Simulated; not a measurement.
# Li2AgIn, r2SCAN: a self-consistent calculation at fixed positions

Program: an electronic-structure code (development build), plane waves with its own PAW datasets. The cell matches entry 1509395 of the Crystallography Open Database, at 0.991 times its volume per atom.

## Input

Lengths are in Å, energies in eV and positions fractional. Keys for the starting density, mixing and convergence are left out.

```yaml
crystal:
  lattice:
    - [0.0, 3.276408, 3.276408]
    - [3.276408, 0.0, 3.276408]
    - [3.276408, 3.276408, 0.0]
  atoms:
    - { symbol: Li, position: [0.25, 0.25, 0.25] }
    - { symbol: Ag, position: [0.75, 0.75, 0.75] }
    - { symbol: In, position: [0.0, 0.0, 0.0] }
    - { symbol: Li, position: [0.5, 0.5, 0.5] }
kpoints:
  mp_grid: { grid: [5, 5, 5], shift: [0.0, 0.0, 0.0] }
magnetization:
  spin_polarized: false
scf:
  occupations: { method: fermi_dirac, width: 0.1392 }
  lower_state_search: "off"
hamiltonian:
  pseudopotentials: { kind: paw }
  xc: r2scan
basis:
  ecutwfc: 500
```

## Result

- Free energy: -13627.3080 eV per cell, -3406.8270 eV per atom (its zero depends on the PAW datasets)
- Energy extrapolated to zero smearing: -13627.2626 eV per cell
- Valence electrons: 38
- k-points at the start of the run: 10
- Spin: not polarised

Electrons near each atom are the smooth valence density's integral over a sphere (radii in Å: Li 1.40, Ag 1.40, In 1.40). The spheres may overlap, only waves up to 11 Å⁻¹ are summed, and the values aren't ionic charges.

| Atom | Electrons |
|---|---|
| Li 1 | 2.68 |
| Ag 2 | 18.12 |
| In 3 | 11.52 |
| Li 4 | 2.65 |

Long-wave Fourier components of the smooth valence density, as its integral over the cell times exp(-iG·r), in electrons:

| h k l | d, Å | Re | Im |
|---|---|---|---|
| 0 0 1 | 3.783 | 6.93 | 12.5 |
| 0 1 0 | 3.783 | 6.93 | 12.5 |
| 1 0 0 | 3.783 | 6.93 | 12.5 |
| 1 1 1 | 3.783 | 6.93 | -12.5 |
| 0 1 1 | 3.276 | -5.27 | 0.00 |
| 1 0 1 | 3.276 | -5.27 | 0.00 |
| 1 1 0 | 3.276 | -5.27 | 0.00 |
| 0 1 -1 | 2.317 | 18.9 | 0.00 |
| 1 0 -1 | 2.317 | 18.9 | 0.00 |
| 1 1 2 | 2.317 | 18.9 | 0.00 |
| 1 2 1 | 2.317 | 18.9 | 0.00 |
| 1 -1 0 | 2.317 | 18.9 | 0.00 |
| 2 1 1 | 2.317 | 18.9 | 0.00 |
| 0 1 2 | 1.976 | 3.17 | -6.70 |

This state isn't known to be the ground state.
